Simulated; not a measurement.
# La6Ge2O6, a composed functional: a self-consistent calculation at fixed positions

Program: an electronic-structure code (development build), plane waves with its own PAW datasets. The cell is a known structure type with other elements put in, at an estimated volume. It was generated, and needn't be a real material.

## Input

Lengths are in Å, energies in eV and positions fractional. Keys for the starting density, mixing and convergence are left out.

```yaml
crystal:
  lattice:
    - [0.0, 3.980393, 0.0]
    - [6.717702, -1.990197, 0.0]
    - [-0.997736, 1.990197, -10.51299]
  atoms:
    - { symbol: La, position: [0.61891, 0.79292, 0.5551] }
    - { symbol: La, position: [0.38109, 0.20708, 0.4449] }
    - { symbol: La, position: [0.62741, 0.35633, 0.10151] }
    - { symbol: La, position: [0.37259, 0.64367, 0.89849] }
    - { symbol: La, position: [0.15413, 0.10214, 0.79388] }
    - { symbol: La, position: [0.84587, 0.89786, 0.20612] }
    - { symbol: Ge, position: [0.12196, 0.56169, 0.31777] }
    - { symbol: Ge, position: [0.87804, 0.43831, 0.68223] }
    - { symbol: O, position: [0.1891, 0.9672, 0.589] }
    - { symbol: O, position: [0.8109, 0.0328, 0.411] }
    - { symbol: O, position: [0.4367, 0.0751, 0.2017] }
    - { symbol: O, position: [0.5633, 0.9249, 0.7983] }
    - { symbol: O, position: [0.1614, 0.3105, 0.9877] }
    - { symbol: O, position: [0.8386, 0.6895, 0.0123] }
kpoints:
  mp_grid: { grid: [5, 3, 2], shift: [0.0, 0.5, 0.0] }
magnetization:
  spin_polarized: false
scf:
  occupations: { method: fermi_dirac }
  lower_state_search: "off"
hamiltonian:
  pseudopotentials: { kind: paw }
  xc: { exchange: r2scan, correlation: pbe }
basis:
  ecutwfc: 500
```

## Result

- Free energy: -49624.3745 eV per cell, -3544.5982 eV per atom (its zero depends on the PAW datasets)
- Energy extrapolated to zero smearing: -49624.2903 eV per cell
- Valence electrons: 130
- k-points at the start of the run: 16
- Spin: not polarised

Electrons near each atom are the smooth valence density's integral over a sphere (radii in Å: La 1.40, Ge 1.40, O 0.95). The spheres may overlap, only waves up to 11 Å⁻¹ are summed, and the values aren't ionic charges.

| Atom | Electrons |
|---|---|
| La 1 | 8.26 |
| La 2 | 8.26 |
| La 3 | 8.36 |
| La 4 | 8.36 |
| La 5 | 8.36 |
| La 6 | 8.36 |
| Ge 7 | 12.86 |
| Ge 8 | 12.86 |
| O 9 | 5.83 |
| O 10 | 5.83 |
| O 11 | 5.78 |
| O 12 | 5.78 |
| O 13 | 5.77 |
| O 14 | 5.77 |

Long-wave Fourier components of the smooth valence density, as its integral over the cell times exp(-iG·r), in electrons:

| h k l | d, Å | Re | Im |
|---|---|---|---|
| 0 0 1 | 10.513 | -3.33 | 0.00 |
| 0 1 0 | 6.688 | 0.90 | 0.00 |
| 0 1 -1 | 5.901 | -9.48 | 0.00 |
| 0 1 1 | 5.416 | -9.34 | 0.00 |
| 0 0 2 | 5.256 | -6.63 | 0.00 |
| 0 1 -2 | 4.337 | 2.14 | 0.00 |
| 0 1 2 | 3.955 | -4.74 | 0.00 |
| 1 0 0 | 3.772 | 6.16 | 0.00 |
| 1 -1 1 | 3.772 | 6.16 | 0.00 |
| 1 -1 0 | 3.736 | -5.10 | 0.00 |
| 1 0 1 | 3.736 | -5.10 | 0.00 |
| 0 0 3 | 3.504 | 7.14 | 0.00 |
| 1 0 -1 | 3.389 | -2.41 | 0.00 |
| 1 -1 2 | 3.389 | -2.41 | 0.00 |

This state isn't known to be the ground state.
